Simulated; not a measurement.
# La6MgP4, r2SCAN: a self-consistent calculation at fixed positions

Program: an electronic-structure code (development build), plane waves with its own PAW datasets. The cell is a known structure type with other elements put in, at an estimated volume. It was generated, and needn't be a real material.

## Input

Lengths are in Å, energies in eV and positions fractional. Keys for the starting density, mixing and convergence are left out.

```yaml
crystal:
  lattice:
    - [4.057625, 7.028011, 0.0]
    - [-4.057625, 7.028011, 0.0]
    - [0.0, 0.0, 4.150333]
  atoms:
    - { symbol: La, position: [0.5355, 0.929, 0.0] }
    - { symbol: La, position: [0.929, 0.5355, 0.0] }
    - { symbol: La, position: [0.5355, 0.5355, 0.0] }
    - { symbol: La, position: [0.1996, 0.6008, 0.5] }
    - { symbol: La, position: [0.6008, 0.1996, 0.5] }
    - { symbol: La, position: [0.1996, 0.1996, 0.5] }
    - { symbol: Mg, position: [0.0, 0.0, 0.0] }
    - { symbol: P, position: [0.8151, 0.3698, 0.5] }
    - { symbol: P, position: [0.3698, 0.8151, 0.5] }
    - { symbol: P, position: [0.8151, 0.8151, 0.5] }
    - { symbol: P, position: [0.3333, 0.3334, 0.0] }
kpoints:
  mp_grid: { grid: [3, 3, 4], shift: [0.0, 0.0, 0.0] }
magnetization:
  spin_polarized: false
scf:
  occupations: { method: gaussian, width: 0.1048 }
  lower_state_search: "off"
hamiltonian:
  pseudopotentials: { kind: paw }
  xc: r2scan
basis:
  ecutwfc: 500
```

## Result

- Free energy: -42556.2389 eV per cell, -3868.7490 eV per atom (its zero depends on the PAW datasets)
- Energy extrapolated to zero smearing: -42556.2173 eV per cell
- Valence electrons: 96
- k-points at the start of the run: 12
- Spin: not polarised

Electrons near each atom are the smooth valence density's integral over a sphere (radii in Å: La 1.40, Mg 1.40, P 1.39). The spheres may overlap, only waves up to 11 Å⁻¹ are summed, and the values aren't ionic charges.

| Atom | Electrons |
|---|---|
| La 1 | 8.58 |
| La 2 | 8.58 |
| La 3 | 8.58 |
| La 4 | 8.63 |
| La 5 | 8.63 |
| La 6 | 8.63 |
| Mg 7 | 8.72 |
| P 8 | 4.82 |
| P 9 | 4.82 |
| P 10 | 4.82 |
| P 11 | 5.12 |

Long-wave Fourier components of the smooth valence density, as its integral over the cell times exp(-iG·r), in electrons:

| h k l | d, Å | Re | Im |
|---|---|---|---|
| 0 1 0 | 7.028 | -3.53 | -2.92 |
| 1 1 0 | 7.028 | -3.53 | 2.92 |
| 1 0 0 | 7.028 | -3.53 | -2.92 |
| 0 0 1 | 4.150 | 1.85 | 0.00 |
| 1 2 0 | 4.058 | 1.01 | 0.00 |
| 1 -1 0 | 4.058 | 1.01 | 0.00 |
| 2 1 0 | 4.058 | 1.01 | 0.00 |
| 0 1 1 | 3.574 | 1.47 | 6.38 |
| 0 1 -1 | 3.574 | 1.47 | 6.38 |
| 1 0 1 | 3.574 | 1.47 | 6.38 |
| 1 0 -1 | 3.574 | 1.47 | 6.38 |
| 1 1 1 | 3.574 | 1.47 | -6.38 |
| 1 1 -1 | 3.574 | 1.47 | -6.38 |
| 0 2 0 | 3.514 | 8.36 | -3.07 |

This state isn't known to be the ground state.
